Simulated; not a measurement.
# N4K2Co2, PBEsol with spin-orbit coupling: a self-consistent calculation at fixed positions

Program: an electronic-structure code (development build), plane waves with its own PAW datasets. The cell is a known structure type with other elements put in, at an estimated volume. It was generated, and needn't be a real material.

## Input

Lengths are in Å, energies in eV and positions fractional. Keys for the starting density, mixing and convergence are left out.

```yaml
crystal:
  lattice:
    - [3.887246, 0.0, 0.0]
    - [0.0, 3.887246, 0.0]
    - [0.0, 0.0, 8.066215]
  atoms:
    - { symbol: "N", position: [0.75, 0.25, 0.0] }
    - { symbol: "N", position: [0.25, 0.75, 0.0] }
    - { symbol: K, position: [0.25, 0.25, 0.6598] }
    - { symbol: K, position: [0.75, 0.75, 0.3402] }
    - { symbol: Co, position: [0.25, 0.25, 0.0768], spin: 3, spin_axis: [0.0, 0.0, 1.0] }
    - { symbol: Co, position: [0.75, 0.75, 0.9232], spin: -3, spin_axis: [0.0, 0.0, 1.0] }
    - { symbol: "N", position: [0.25, 0.25, 0.3188] }
    - { symbol: "N", position: [0.75, 0.75, 0.6812] }
kpoints:
  mp_grid: { grid: [5, 5, 3], shift: [0.0, 0.0, 0.5] }
magnetization:
  noncollinear: true
  spin_orbit: true
scf:
  occupations: { method: fermi_dirac, width: 0.0145 }
hamiltonian:
  pseudopotentials: { kind: paw_fr }
  xc: pbesol
basis:
  ecutwfc: 420
```

## Result

- Free energy: -14727.4827 eV per cell, -1840.9353 eV per atom (its zero depends on the PAW datasets)
- Energy extrapolated to zero smearing: -14727.4803 eV per cell
- Valence electrons: 72
- k-points at the start of the run: 13
- Spin: spinor wavefunctions
- Total spin moment of the cell: about (0.0, 0.0, 0.0) μB

Electrons near each atom are the smooth valence density's integral over a sphere (radii in Å: N 1.02, K 1.40, Co 1.39). The spheres may overlap, only waves up to 11 Å⁻¹ are summed, and the values aren't ionic charges. The spin moments are the program's own, under a smooth weight round each atom that overlaps its neighbours', so an atom can show some of a neighbour's spin and they needn't add up to the total.

| Atom | Electrons | Spin moment (x, y, z), μB |
|---|---|---|
| N 1 | 4.64 | 0.00, 0.00, 0.00 |
| N 2 | 4.64 | 0.00, 0.00, 0.00 |
| K 3 | 7.88 | 0.00, 0.00, -0.04 |
| K 4 | 7.88 | 0.00, 0.00, 0.04 |
| Co 5 | 17.00 | 0.00, 0.00, 0.98 |
| Co 6 | 17.00 | 0.00, 0.00, -0.98 |
| N 7 | 4.45 | 0.00, 0.00, 0.95 |
| N 8 | 4.45 | 0.00, 0.00, -0.95 |

Long-wave Fourier components of the smooth valence density, as its integral over the cell times exp(-iG·r), in electrons:

| h k l | d, Å | Re | Im |
|---|---|---|---|
| 0 0 1 | 8.066 | 25.4 | 0.00 |
| 0 0 2 | 4.033 | 13.3 | 0.00 |
| 0 1 1 | 3.502 | -9.62 | 0.00 |
| 0 1 -1 | 3.502 | 9.62 | 0.00 |
| 1 0 1 | 3.502 | -9.62 | 0.00 |
| 1 0 -1 | 3.502 | 9.62 | 0.00 |
| 0 1 2 | 2.799 | -23.6 | 0.00 |
| 0 1 -2 | 2.799 | 23.6 | 0.00 |
| 1 0 2 | 2.799 | -23.6 | 0.00 |
| 1 0 -2 | 2.799 | 23.6 | 0.00 |
| 1 1 0 | 2.749 | -33.0 | 0.00 |
| 1 -1 0 | 2.749 | 33.0 | 0.00 |
| 0 0 3 | 2.689 | 23.6 | 0.00 |
| 1 1 1 | 2.602 | -7.36 | 0.00 |

A later search on this cell and these settings reached a state 2.7 meV per atom lower, so the state above isn't the ground state.
